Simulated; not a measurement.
# Co6Zn2B4, r2SCAN: a self-consistent calculation at fixed positions

Program: an electronic-structure code (development build), plane waves with its own PAW datasets. The cell is a known structure type with other elements put in, then strained and with its atoms displaced. It was generated, and needn't be a real material.

## Input

Lengths are in Å, energies in eV and positions fractional. Keys for the starting density, mixing and convergence are left out.

```yaml
crystal:
  lattice:
    - [0.000748, 2.894284, -0.007072]
    - [4.770013, -1.445912, -0.006036]
    - [1.645553, 0.020665, -8.30694]
  atoms:
    - { symbol: Co, position: [0.234477, 0.399293, 0.763434] }
    - { symbol: Co, position: [0.796473, 0.563494, 0.245821] }
    - { symbol: Co, position: [0.461333, 0.9961, 0.717803] }
    - { symbol: Co, position: [0.516039, 0.014953, 0.27466] }
    - { symbol: Co, position: [0.618279, 0.273969, 0.985357] }
    - { symbol: Co, position: [0.387643, 0.718432, 0.013446] }
    - { symbol: Zn, position: [0.153663, 0.269232, 0.488715] }
    - { symbol: Zn, position: [0.838766, 0.716701, 0.526476] }
    - { symbol: B, position: [0.172711, 0.32741, 0.180832] }
    - { symbol: B, position: [0.833481, 0.707491, 0.814994] }
    - { symbol: B, position: [0.026143, 0.022344, 0.883111] }
    - { symbol: B, position: [0.948388, 0.960372, 0.103528] }
kpoints:
  mp_grid: { grid: [6, 4, 2], shift: [0.0, 0.0, 0.0] }
magnetization:
  spin_polarized: false
scf:
  occupations: { method: cold, width: 0.2851 }
  lower_state_search: "off"
hamiltonian:
  pseudopotentials: { kind: paw }
  xc: r2scan
basis:
  ecutwfc: 500
```

## Result

- Free energy: -38066.7097 eV per cell, -3172.2258 eV per atom (its zero depends on the PAW datasets)
- Energy extrapolated to zero smearing: -38066.7595 eV per cell
- Valence electrons: 138
- k-points at the start of the run: 28
- Spin: not polarised

Electrons near each atom are the smooth valence density's integral over a sphere (radii in Å: Co 1.39, Zn 1.40, B 1.15). The spheres may overlap, only waves up to 11 Å⁻¹ are summed, and the values aren't ionic charges.

| Atom | Electrons |
|---|---|
| Co 1 | 17.36 |
| Co 2 | 17.34 |
| Co 3 | 17.43 |
| Co 4 | 17.13 |
| Co 5 | 17.44 |
| Co 6 | 17.56 |
| Zn 7 | 11.50 |
| Zn 8 | 11.42 |
| B 9 | 3.22 |
| B 10 | 3.23 |
| B 11 | 3.68 |
| B 12 | 3.36 |

Long-wave Fourier components of the smooth valence density, as its integral over the cell times exp(-iG·r), in electrons:

| h k l | d, Å | Re | Im |
|---|---|---|---|
| 0 0 1 | 8.303 | 12.3 | 1.21 |
| 0 1 0 | 4.678 | -1.88 | -3.93 |
| 0 1 1 | 4.468 | 4.02 | 1.95 |
| 0 0 2 | 4.152 | -10.2 | -1.22 |
| 0 1 -1 | 3.771 | -15.4 | -1.98 |
| 0 1 2 | 3.461 | 1.22 | 1.42 |
| 0 1 -2 | 2.841 | -16.4 | 4.04 |
| 0 0 3 | 2.768 | 13.1 | 3.42 |
| 1 -1 0 | 2.765 | -13.2 | -3.69 |
| 1 0 0 | 2.765 | -25.0 | -1.45 |
| 1 0 1 | 2.674 | 2.92 | -1.38 |
| 1 -1 -1 | 2.667 | -2.16 | -3.92 |
| 0 1 3 | 2.618 | 5.03 | 0.37 |
| 1 -1 1 | 2.583 | -30.9 | 7.55 |

This state isn't known to be the ground state.
